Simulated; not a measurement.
# PtLa2Si4Al6, a composed functional: a self-consistent calculation at fixed positions

Program: an electronic-structure code (development build), plane waves with its own PAW datasets. The cell is a known structure type with other elements put in, at an estimated volume. It was generated, and needn't be a real material.

## Input

Lengths are in Å, energies in eV and positions fractional. Keys for the starting density, mixing and convergence are left out.

```yaml
crystal:
  lattice:
    - [4.227828, 0.0, 0.0]
    - [-2.113914, 3.661411, 0.0]
    - [-2.113914, 1.22047, 17.296852]
  atoms:
    - { symbol: Pt, position: [0.0, 0.0, 0.0] }
    - { symbol: La, position: [0.43357, 0.56643, 0.30081] }
    - { symbol: La, position: [0.56643, 0.43357, 0.69919] }
    - { symbol: Si, position: [0.13491, 0.86509, 0.40473] }
    - { symbol: Si, position: [0.86509, 0.13491, 0.59527] }
    - { symbol: Al, position: [0.68206, 0.31794, 0.04608] }
    - { symbol: Al, position: [0.31794, 0.68206, 0.95392] }
    - { symbol: Al, position: [0.81494, 0.18506, 0.44472] }
    - { symbol: Al, position: [0.18506, 0.81494, 0.55528] }
    - { symbol: Si, position: [0.73371, 0.26629, 0.20103] }
    - { symbol: Si, position: [0.26629, 0.73371, 0.79897] }
    - { symbol: Al, position: [0.04996, 0.95004, 0.14988] }
    - { symbol: Al, position: [0.95004, 0.04996, 0.85012] }
kpoints:
  mp_grid: { grid: [5, 5, 1], shift: [0.5, 0.5, 0.5] }
magnetization:
  spin_polarized: false
scf:
  occupations: { method: methfessel_paxton, width: 0.0679 }
  lower_state_search: "off"
hamiltonian:
  pseudopotentials: { kind: paw }
  xc: { exchange: { pbe: 0.79, b88: 0.21 }, correlation: lyp }
basis:
  ecutwfc: 420
```

## Result

- Free energy: -30804.2731 eV per cell, -2369.5595 eV per atom (its zero depends on the PAW datasets)
- Energy extrapolated to zero smearing: -30804.2726 eV per cell
- Valence electrons: 74
- k-points at the start of the run: 9
- Spin: not polarised

Electrons near each atom are the smooth valence density's integral over a sphere (radii in Å: Pt 1.40, La 1.40, Si 1.40, Al 1.40). The spheres may overlap, only waves up to 11 Å⁻¹ are summed, and the values aren't ionic charges.

| Atom | Electrons |
|---|---|
| Pt 1 | 17.31 |
| La 2 | 8.30 |
| La 3 | 8.30 |
| Si 4 | 3.54 |
| Si 5 | 3.54 |
| Al 6 | 2.24 |
| Al 7 | 2.24 |
| Al 8 | 2.14 |
| Al 9 | 2.14 |
| Si 10 | 3.49 |
| Si 11 | 3.49 |
| Al 12 | 2.12 |
| Al 13 | 2.12 |

Long-wave Fourier components of the smooth valence density, as its integral over the cell times exp(-iG·r), in electrons:

| h k l | d, Å | Re | Im |
|---|---|---|---|
| 0 0 1 | 17.297 | 10.5 | 0.00 |
| 0 0 2 | 8.648 | 4.86 | 0.00 |
| 0 0 3 | 5.766 | 22.4 | 0.00 |
| 0 0 4 | 4.324 | 15.4 | 0.00 |
| 0 1 0 | 3.652 | 6.81 | 0.00 |
| 1 0 0 | 3.652 | 6.81 | 0.00 |
| 1 -1 -1 | 3.652 | 6.79 | 0.00 |
| 1 0 -1 | 3.626 | 14.9 | 0.00 |
| 0 1 1 | 3.626 | 14.9 | 0.00 |
| 1 -1 0 | 3.626 | 14.8 | 0.00 |
| 0 1 -1 | 3.524 | 11.5 | 0.00 |
| 1 0 1 | 3.524 | 11.5 | 0.00 |
| 1 -1 -2 | 3.524 | 11.5 | 0.00 |
| 0 0 5 | 3.459 | 9.24 | 0.00 |

This state isn't known to be the ground state.
